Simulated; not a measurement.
# ZnI2, a composed functional: a self-consistent calculation at fixed positions

Program: an electronic-structure code (development build), plane waves with its own PAW datasets. The cell is strained, with displaced atoms. It was generated, and needn't be a real material.

## Input

Lengths are in Å, energies in eV and positions fractional. Keys for the starting density, mixing and convergence are left out.

```yaml
crystal:
  lattice:
    - [4.25441, 0.185248, 0.107264]
    - [-1.966775, 3.502235, -0.099441]
    - [-1.892851, 1.016466, 7.091365]
  atoms:
    - { symbol: Zn, position: [0.998261, 0.968851, 0.999735] }
    - { symbol: I, position: [0.276964, 0.727626, 0.763433] }
    - { symbol: I, position: [0.742639, 0.259491, 0.257458] }
kpoints:
  mp_grid: { grid: [5, 5, 3], shift: [0.5, 0.0, 0.0] }
magnetization:
  spin_polarized: false
scf:
  occupations: { method: fermi_dirac }
  lower_state_search: "off"
hamiltonian:
  pseudopotentials: { kind: paw }
  xc: { exchange: { pbe: 0.49, b88: 0.51 }, correlation: pbesol }
basis:
  ecutwfc: 420
```

## Result

- Free energy: -18399.0597 eV per cell, -6133.0199 eV per atom (its zero depends on the PAW datasets)
- Energy extrapolated to zero smearing: -18399.0595 eV per cell
- Valence electrons: 46
- k-points at the start of the run: 38
- Spin: not polarised

Electrons near each atom are the smooth valence density's integral over a sphere (radii in Å: Zn 1.40, I 1.40). The spheres may overlap, only waves up to 11 Å⁻¹ are summed, and the values aren't ionic charges.

| Atom | Electrons |
|---|---|
| Zn 1 | 10.80 |
| I 2 | 15.05 |
| I 3 | 15.04 |

Long-wave Fourier components of the smooth valence density, as the integral over the cell of the density times exp(-iG·r), in electrons:

| h k l | d, Å | Re | Im |
|---|---|---|---|
| 0 0 1 | 7.151 | 11.6 | -0.06 |
| 1 0 0 | 3.761 | 6.71 | 0.26 |
| 0 0 2 | 3.576 | -13.8 | 3.06 |
| 0 1 0 | 3.551 | 6.57 | 1.66 |
| 1 0 -1 | 3.546 | -13.9 | -0.01 |
| 1 -1 -1 | 3.436 | 13.0 | -1.81 |
| 1 -1 0 | 3.397 | -13.0 | 0.58 |
| 0 1 1 | 3.370 | -13.4 | 2.32 |
| 1 0 1 | 3.147 | 29.2 | -2.53 |
| 0 1 -1 | 3.020 | 28.3 | 3.75 |
| 1 -1 -2 | 2.865 | 27.1 | -0.99 |
| 1 0 -2 | 2.801 | 9.28 | 0.15 |
| 1 -1 1 | 2.798 | 3.66 | -0.75 |
| 0 1 2 | 2.713 | 8.82 | 1.47 |

This state isn't known to be the ground state.
